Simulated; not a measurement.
# AlIn3, PBE: a self-consistent calculation at fixed positions

Program: an electronic-structure code (development build), plane waves with its own PAW datasets. The cell is a known structure type with other elements put in, at an estimated volume. It was generated, and needn't be a real material.

## Input

Lengths are in Å, energies in eV and positions fractional. Keys for the starting density, mixing and convergence are left out.

```yaml
crystal:
  lattice:
    - [0.0, 4.979411, 0.0]
    - [4.979411, 0.0, 0.0]
    - [2.489706, 2.489706, -4.824333]
  atoms:
    - { symbol: Al, position: [0.0, 0.0, 0.0] }
    - { symbol: In, position: [0.5, 0.5, 0.0] }
    - { symbol: In, position: [0.25, 0.75, 0.5] }
    - { symbol: In, position: [0.75, 0.25, 0.5] }
kpoints:
  mp_grid: { grid: [4, 4, 4], shift: [0.0, 0.0, 0.0] }
magnetization:
  spin_polarized: false
scf:
  occupations: { method: gaussian, width: 0.0895 }
  lower_state_search: "off"
hamiltonian:
  pseudopotentials: { kind: paw }
  xc: pbe
basis:
  ecutwfc: 420
```

## Result

- Free energy: -17330.1844 eV per cell, -4332.5461 eV per atom (its zero depends on the PAW datasets)
- Energy extrapolated to zero smearing: -17330.1815 eV per cell
- Valence electrons: 42
- k-points at the start of the run: 13
- Spin: not polarised

Electrons near each atom are the smooth valence density's integral over a sphere (radii in Å: Al 1.40, In 1.40). The spheres may overlap, only waves up to 11 Å⁻¹ are summed, and the values aren't ionic charges.

| Atom | Electrons |
|---|---|
| Al 1 | 1.61 |
| In 2 | 11.29 |
| In 3 | 11.29 |
| In 4 | 11.29 |

Long-wave Fourier components of the smooth valence density, as its integral over the cell times exp(-iG·r), in electrons:

| h k l | d, Å | Re | Im |
|---|---|---|---|
| 0 0 1 | 4.824 | -8.67 | 0.00 |
| 0 1 0 | 4.425 | -8.46 | 0.00 |
| 0 1 1 | 4.425 | -8.46 | 0.00 |
| 1 0 0 | 4.425 | -8.46 | 0.00 |
| 1 0 1 | 4.425 | -8.46 | 0.00 |
| 1 1 1 | 3.521 | -7.75 | 0.00 |
| 1 -1 0 | 3.521 | -7.75 | 0.00 |
| 1 1 0 | 2.844 | 21.8 | 0.00 |
| 1 1 2 | 2.844 | 21.8 | 0.00 |
| 1 -1 1 | 2.844 | 21.8 | 0.00 |
| 1 -1 -1 | 2.844 | 21.8 | 0.00 |
| 0 1 2 | 2.702 | -6.61 | 0.00 |
| 0 1 -1 | 2.702 | -6.61 | 0.00 |
| 1 0 2 | 2.702 | -6.61 | 0.00 |

This state isn't known to be the ground state.
